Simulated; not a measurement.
# Ni8P4Yb2, a composed functional: a self-consistent calculation at fixed positions

Program: an electronic-structure code (development build), plane waves with its own PAW datasets. The cell is strained, with displaced atoms. It was generated, and needn't be a real material.

## Input

Lengths are in Å, energies in eV and positions fractional. Keys for the starting density, mixing and convergence are left out.

```yaml
crystal:
  lattice:
    - [6.936036, -0.09875, -0.195297]
    - [-0.09875, 7.496067, 0.184105]
    - [-0.099358, 0.093664, 3.525739]
  atoms:
    - { symbol: Ni, position: [0.329577, 0.09145, 0.012525] }
    - { symbol: Ni, position: [0.376479, 0.877216, 0.392791] }
    - { symbol: Ni, position: [0.654431, 0.929648, 0.983833] }
    - { symbol: Ni, position: [0.602301, 0.131485, 0.495228] }
    - { symbol: Ni, position: [0.81536, 0.42203, 0.47195] }
    - { symbol: Ni, position: [0.899874, 0.628101, 0.003307] }
    - { symbol: Ni, position: [0.189557, 0.578667, 0.56553] }
    - { symbol: Ni, position: [0.035562, 0.352629, 0.037201] }
    - { symbol: P, position: [0.251281, 0.777505, 0.988449] }
    - { symbol: P, position: [0.707501, 0.693394, 0.47649] }
    - { symbol: P, position: [0.719081, 0.238715, 0.995529] }
    - { symbol: P, position: [0.257063, 0.293969, 0.449823] }
    - { symbol: Yb, position: [0.034092, 0.022221, 0.429742] }
    - { symbol: Yb, position: [0.537392, 0.528599, 0.947056] }
kpoints:
  mp_grid: { grid: [3, 3, 5], shift: [0.0, 0.0, 0.0] }
magnetization:
  spin_polarized: false
scf:
  occupations: { method: fermi_dirac, width: 0.0124 }
  lower_state_search: standard
hamiltonian:
  pseudopotentials: { kind: paw }
  xc: { exchange: r2scan, correlation: pbesol }
basis:
  ecutwfc: 500
```

## Result

- Free energy: -77483.6234 eV per cell, -5534.5445 eV per atom (its zero depends on the PAW datasets)
- Energy extrapolated to zero smearing: -77483.6205 eV per cell
- Valence electrons: 212
- k-points at the start of the run: 23
- Spin: not polarised

Electrons near each atom are the smooth valence density's integral over a sphere (radii in Å: Ni 1.38, P 1.39, Yb 1.40). The spheres may overlap, only waves up to 11 Å⁻¹ are summed, and the values aren't ionic charges.

| Atom | Electrons |
|---|---|
| Ni 1 | 18.23 |
| Ni 2 | 18.74 |
| Ni 3 | 17.89 |
| Ni 4 | 18.39 |
| Ni 5 | 18.34 |
| Ni 6 | 18.07 |
| Ni 7 | 17.97 |
| Ni 8 | 18.18 |
| P 9 | 5.88 |
| P 10 | 5.25 |
| P 11 | 5.46 |
| P 12 | 5.08 |
| Yb 13 | 22.22 |
| Yb 14 | 22.56 |

Long-wave Fourier components of the smooth valence density, as its integral over the cell times exp(-iG·r), in electrons:

| h k l | d, Å | Re | Im |
|---|---|---|---|
| 0 1 0 | 7.487 | -0.14 | -3.18 |
| 1 0 0 | 6.926 | -2.14 | 3.66 |
| 1 -1 0 | 5.149 | -26.4 | -7.35 |
| 1 1 0 | 5.021 | -16.7 | -23.4 |
| 0 2 0 | 3.743 | 52.4 | -14.2 |
| 0 0 1 | 3.518 | 4.98 | -12.4 |
| 2 0 0 | 3.463 | 11.4 | -10.0 |
| 1 -2 0 | 3.329 | 4.42 | -2.66 |
| 1 2 0 | 3.259 | -12.7 | 7.37 |
| 0 1 1 | 3.247 | -21.0 | -13.8 |
| 1 0 -1 | 3.209 | -7.44 | 18.5 |
| 2 -1 0 | 3.174 | 11.8 | 1.06 |
| 0 1 -1 | 3.125 | -12.5 | 24.7 |
| 2 1 0 | 3.113 | -12.3 | -13.6 |

This state isn't known to be the ground state.
